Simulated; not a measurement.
# Ni2C2O6, a composed functional: a self-consistent calculation at fixed positions

Program: an electronic-structure code (development build), plane waves with its own PAW datasets. The cell is strained, with displaced atoms. It was generated, and needn't be a real material.

## Input

Lengths are in Å, energies in eV and positions fractional. Keys for the starting density, mixing and convergence are left out.

```yaml
crystal:
  lattice:
    - [4.557399, -0.030881, -0.01014]
    - [-2.305444, 3.861437, 0.102956]
    - [-2.298414, 1.417818, 4.941342]
  atoms:
    - { symbol: Ni, position: [0.999653, 0.966552, 0.017595] }
    - { symbol: Ni, position: [0.528911, 0.503866, 0.489816] }
    - { symbol: C, position: [0.256235, 0.761775, 0.757239] }
    - { symbol: C, position: [0.754826, 0.245726, 0.258708] }
    - { symbol: O, position: [0.992261, 0.463319, 0.753251] }
    - { symbol: O, position: [0.542098, 0.747899, 0.769357] }
    - { symbol: O, position: [0.269184, 0.046133, 0.769799] }
    - { symbol: O, position: [0.039286, 0.525418, 0.246114] }
    - { symbol: O, position: [0.484211, 0.243009, 0.2718] }
    - { symbol: O, position: [0.767623, 0.957058, 0.255635] }
kpoints:
  mp_grid: { grid: [5, 5, 4], shift: [0.0, 0.5, 0.5] }
magnetization:
  spin_polarized: false
scf:
  occupations: { method: fermi_dirac }
  lower_state_search: "off"
hamiltonian:
  pseudopotentials: { kind: paw }
  xc: { exchange: r2scan, correlation: pbe }
basis:
  ecutwfc: 500
```

## Result

- Free energy: -15599.3802 eV per cell, -1559.9380 eV per atom (its zero depends on the PAW datasets)
- Energy extrapolated to zero smearing: -15599.2487 eV per cell
- Valence electrons: 80
- k-points at the start of the run: 50
- Spin: not polarised

Electrons near each atom are the smooth valence density's integral over a sphere (radii in Å: Ni 1.38, C 1.06, O 0.95). The spheres may overlap, only waves up to 11 Å⁻¹ are summed, and the values aren't ionic charges.

| Atom | Electrons |
|---|---|
| Ni 1 | 17.96 |
| Ni 2 | 17.86 |
| C 3 | 6.00 |
| C 4 | 6.00 |
| O 5 | 6.06 |
| O 6 | 5.98 |
| O 7 | 6.02 |
| O 8 | 6.10 |
| O 9 | 6.06 |
| O 10 | 5.99 |

Long-wave Fourier components of the smooth valence density, as the integral over the cell of the density times exp(-iG·r), in electrons:

| h k l | d, Å | Re | Im |
|---|---|---|---|
| 0 0 1 | 4.899 | 0.55 | -2.73 |
| 1 -1 -1 | 3.836 | 0.72 | 2.20 |
| 1 0 0 | 3.787 | 0.18 | 2.57 |
| 0 1 0 | 3.673 | -0.14 | 3.00 |
| 0 1 1 | 3.477 | 19.2 | 3.08 |
| 1 -1 0 | 3.433 | 18.3 | -4.27 |
| 1 0 -1 | 3.412 | 17.4 | -1.65 |
| 1 -1 -2 | 2.728 | 32.5 | -4.70 |
| 1 0 1 | 2.703 | 34.6 | -4.40 |
| 0 1 -1 | 2.592 | 32.0 | 4.02 |
| 0 0 2 | 2.450 | -1.75 | 2.35 |
| 0 1 2 | 2.393 | 0.47 | 0.12 |
| 1 -1 1 | 2.325 | -0.94 | -2.13 |
| 1 0 -2 | 2.322 | -0.42 | 8.21 |

This state isn't known to be the ground state. Spin polarisation was switched off, and a magnetic state may lie much lower.
